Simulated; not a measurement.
# Rh8Sn4V4, PBE: a self-consistent calculation at fixed positions

Program: an electronic-structure code (development build), plane waves with its own PAW datasets. The cell is strained, with displaced atoms. It was generated, and needn't be a real material.

## Input

Lengths are in Å, energies in eV and positions fractional. Keys for the starting density, mixing and convergence are left out.

```yaml
crystal:
  lattice:
    - [5.782313, 0.0979, 0.227134]
    - [0.0979, 5.767068, 0.035663]
    - [0.288257, 0.04526, 7.399525]
  atoms:
    - { symbol: Rh, position: [0.999043, 0.489813, 0.005964] }
    - { symbol: Rh, position: [0.004347, 0.508849, 0.507117] }
    - { symbol: Rh, position: [0.499359, 0.981857, 0.987247] }
    - { symbol: Rh, position: [0.482994, 0.009466, 0.487212] }
    - { symbol: Sn, position: [0.233707, 0.265864, 0.238945] }
    - { symbol: Sn, position: [0.23023, 0.744034, 0.739507] }
    - { symbol: Sn, position: [0.760138, 0.738817, 0.26337] }
    - { symbol: Sn, position: [0.716857, 0.238556, 0.778857] }
    - { symbol: V, position: [0.232534, 0.247809, 0.752755] }
    - { symbol: V, position: [0.230267, 0.766355, 0.242569] }
    - { symbol: V, position: [0.772961, 0.753507, 0.74426] }
    - { symbol: V, position: [0.738988, 0.260067, 0.246237] }
    - { symbol: Rh, position: [0.991855, 0.022122, 0.993767] }
    - { symbol: Rh, position: [0.507939, 0.507582, 0.508986] }
    - { symbol: Rh, position: [0.494815, 0.497324, 0.981062] }
    - { symbol: Rh, position: [0.000873, 0.014571, 0.506199] }
kpoints:
  mp_grid: { grid: [3, 3, 3], shift: [0.5, 0.0, 0.5] }
magnetization:
  spin_polarized: false
scf:
  occupations: { method: fermi_dirac }
  lower_state_search: "off"
hamiltonian:
  pseudopotentials: { kind: paw }
  xc: pbe
basis:
  ecutwfc: 420
```

## Result

- Free energy: -86973.9301 eV per cell, -5435.8706 eV per atom (its zero depends on the PAW datasets)
- Energy extrapolated to zero smearing: -86973.6227 eV per cell
- Valence electrons: 244
- k-points at the start of the run: 14
- Spin: not polarised

Electrons near each atom are the smooth valence density's integral over a sphere (radii in Å: Rh 1.40, Sn 1.40, V 1.40). The spheres may overlap, only waves up to 11 Å⁻¹ are summed, and the values aren't ionic charges.

| Atom | Electrons |
|---|---|
| Rh 1 | 16.50 |
| Rh 2 | 16.44 |
| Rh 3 | 16.44 |
| Rh 4 | 16.33 |
| Sn 5 | 12.57 |
| Sn 6 | 12.62 |
| Sn 7 | 12.55 |
| Sn 8 | 12.74 |
| V 9 | 12.25 |
| V 10 | 12.14 |
| V 11 | 12.26 |
| V 12 | 12.17 |
| Rh 13 | 16.47 |
| Rh 14 | 16.37 |
| Rh 15 | 16.48 |
| Rh 16 | 16.39 |

Long-wave Fourier components of the smooth valence density, as its integral over the cell times exp(-iG·r), in electrons:

| h k l | d, Å | Re | Im |
|---|---|---|---|
| 0 0 1 | 7.382 | 1.78 | 3.93 |
| 1 0 0 | 5.767 | 4.51 | -1.14 |
| 0 1 0 | 5.764 | -1.01 | -2.27 |
| 1 0 1 | 4.726 | -0.15 | -0.12 |
| 0 1 1 | 4.566 | -0.23 | -4.73 |
| 0 1 -1 | 4.521 | 0.43 | -6.09 |
| 1 0 -1 | 4.382 | -0.80 | 3.43 |
| 1 1 0 | 4.146 | -0.34 | 0.01 |
| 1 -1 0 | 4.011 | 0.07 | -1.97 |
| 1 1 1 | 3.717 | -2.27 | 2.27 |
| 0 0 2 | 3.691 | 23.3 | 4.22 |
| 1 -1 1 | 3.596 | -3.13 | 9.00 |
| 1 1 -1 | 3.521 | 6.15 | -2.99 |
| 1 -1 -1 | 3.457 | -1.50 | 2.56 |

This state isn't known to be the ground state.
